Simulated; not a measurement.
# Cs2Y2Cd2Se6C, PBE: a self-consistent calculation at fixed positions

Program: an electronic-structure code (development build), plane waves with its own PAW datasets. The cell is a crystal's, with a point defect. It was generated, and needn't be a real material.

## Input

Lengths are in Å, energies in eV and positions fractional. Keys for the starting density, mixing and convergence are left out.

```yaml
crystal:
  lattice:
    - [4.213487, -0.002912, -0.00301]
    - [2.112178, -7.879733, 0.052775]
    - [0.007857, 0.075928, -11.138325]
  atoms:
    - { symbol: Cs, position: [0.773708, 0.513621, 0.757725] }
    - { symbol: Cs, position: [0.281955, 0.48946, 0.254253] }
    - { symbol: "Y", position: [0.987912, 0.993882, 0.989063] }
    - { symbol: "Y", position: [0.993057, 0.008326, 0.492928] }
    - { symbol: Cd, position: [0.503541, 0.071157, 0.758185] }
    - { symbol: Cd, position: [0.62585, 0.932061, 0.244568] }
    - { symbol: Se, position: [0.408055, 0.24491, 0.950747] }
    - { symbol: Se, position: [0.657089, 0.725578, 0.466239] }
    - { symbol: Se, position: [0.644659, 0.735716, 0.055837] }
    - { symbol: Se, position: [0.297845, 0.258512, 0.545321] }
    - { symbol: Se, position: [0.093617, 0.88614, 0.764656] }
    - { symbol: Se, position: [0.956639, 0.10039, 0.243029] }
    - { symbol: C, position: [0.896507, 0.364965, 0.030913] }
kpoints:
  mp_grid: { grid: [5, 3, 2], shift: [0.0, 0.0, 0.5] }
magnetization:
  spin_polarized: false
scf:
  occupations: { method: fermi_dirac }
  lower_state_search: "off"
hamiltonian:
  pseudopotentials: { kind: paw }
  xc: pbe
total_charge: 2
basis:
  ecutwfc: 420
```

## Result

- Free energy: -68636.4214 eV per cell, -5279.7247 eV per atom (its zero depends on the PAW datasets)
- Energy extrapolated to zero smearing: -68636.3310 eV per cell
- Valence electrons: 178
- k-points at the start of the run: 15
- Spin: not polarised

Electrons near each atom are the smooth valence density's integral over a sphere (radii in Å: Cs 1.40, Y 1.40, Cd 1.40, Se 1.40, C 1.06). The spheres may overlap, only waves up to 11 Å⁻¹ are summed, and the values aren't ionic charges.

| Atom | Electrons |
|---|---|
| Cs 1 | 6.67 |
| Cs 2 | 6.68 |
| Y 3 | 8.81 |
| Y 4 | 8.69 |
| Cd 5 | 18.84 |
| Cd 6 | 18.97 |
| Se 7 | 14.97 |
| Se 8 | 14.79 |
| Se 9 | 14.89 |
| Se 10 | 14.90 |
| Se 11 | 15.11 |
| Se 12 | 15.26 |
| C 13 | 3.01 |

Long-wave Fourier components of the smooth valence density, as its integral over the cell times exp(-iG·r), in electrons:

| h k l | d, Å | Re | Im |
|---|---|---|---|
| 0 0 1 | 11.137 | 6.85 | -0.11 |
| 0 1 0 | 7.878 | 54.9 | -2.14 |
| 0 1 -1 | 6.473 | -9.43 | -2.15 |
| 0 1 1 | 6.390 | 14.8 | -0.96 |
| 0 0 2 | 5.569 | -8.45 | 0.70 |
| 0 1 -2 | 4.577 | -31.4 | -6.25 |
| 0 1 2 | 4.518 | -28.2 | 1.06 |
| 1 1 0 | 4.072 | -29.2 | 5.45 |
| 1 0 0 | 4.069 | -17.5 | 12.1 |
| 0 2 0 | 3.939 | -1.86 | -3.06 |
| 1 0 1 | 3.828 | 19.1 | 1.14 |
| 1 1 -1 | 3.827 | 13.4 | 4.61 |
| 1 1 1 | 3.822 | -3.08 | 3.58 |
| 1 0 -1 | 3.816 | -27.6 | 11.2 |

This state isn't known to be the ground state.
